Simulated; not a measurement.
# Cl4PtBa2, a composed functional: a self-consistent calculation at fixed positions

Program: an electronic-structure code (development build), plane waves with its own PAW datasets. The cell is a known structure type with other elements put in, at an estimated volume. It was generated, and needn't be a real material.

## Input

Lengths are in Å, energies in eV and positions fractional. Keys for the starting density, mixing and convergence are left out.

```yaml
crystal:
  lattice:
    - [6.968269, 0.0, 0.0]
    - [0.0, 6.968269, 0.0]
    - [0.0, 0.0, 4.114096]
  atoms:
    - { symbol: Cl, position: [0.2323, 0.2323, 0.0] }
    - { symbol: Cl, position: [0.7677, 0.2323, 0.0] }
    - { symbol: Cl, position: [0.7677, 0.7677, 0.0] }
    - { symbol: Cl, position: [0.2323, 0.7677, 0.0] }
    - { symbol: Pt, position: [0.0, 0.0, 0.0] }
    - { symbol: Ba, position: [0.0, 0.5, 0.5] }
    - { symbol: Ba, position: [0.5, 0.0, 0.5] }
kpoints:
  mp_grid: { grid: [3, 3, 5], shift: [0.0, 0.0, 0.5] }
magnetization:
  spin_polarized: false
scf:
  occupations: { method: gaussian, width: 0.0349 }
  lower_state_search: "off"
hamiltonian:
  pseudopotentials: { kind: paw }
  xc: { exchange: r2scan, correlation: pbe }
basis:
  ecutwfc: 500
```

## Result

- Free energy: -28809.0665 eV per cell, -4115.5809 eV per atom (its zero depends on the PAW datasets)
- Energy extrapolated to zero smearing: -28809.0640 eV per cell
- Valence electrons: 66
- k-points at the start of the run: 9
- Spin: not polarised

Electrons near each atom are the smooth valence density's integral over a sphere (radii in Å: Cl 1.28, Pt 1.40, Ba 1.40). The spheres may overlap, only waves up to 11 Å⁻¹ are summed, and the values aren't ionic charges.

| Atom | Electrons |
|---|---|
| Cl 1 | 6.40 |
| Cl 2 | 6.40 |
| Cl 3 | 6.40 |
| Cl 4 | 6.40 |
| Pt 5 | 17.33 |
| Ba 6 | 7.33 |
| Ba 7 | 7.33 |

Long-wave Fourier components of the smooth valence density, as its integral over the cell times exp(-iG·r), in electrons:

| h k l | d, Å | Re | Im |
|---|---|---|---|
| 0 1 0 | 6.968 | 19.0 | 0.00 |
| 1 0 0 | 6.968 | 19.0 | 0.00 |
| 1 1 0 | 4.927 | 2.64 | 0.00 |
| 1 -1 0 | 4.927 | 2.64 | 0.00 |
| 0 0 1 | 4.114 | 22.7 | 0.00 |
| 0 1 1 | 3.543 | 14.2 | 0.00 |
| 0 1 -1 | 3.543 | 14.2 | 0.00 |
| 1 0 1 | 3.543 | 14.2 | 0.00 |
| 1 0 -1 | 3.543 | 14.2 | 0.00 |
| 0 2 0 | 3.484 | 4.58 | 0.00 |
| 2 0 0 | 3.484 | 4.58 | 0.00 |
| 1 1 1 | 3.158 | 18.9 | 0.00 |
| 1 1 -1 | 3.158 | 18.9 | 0.00 |
| 1 -1 1 | 3.158 | 18.9 | 0.00 |

This state isn't known to be the ground state.
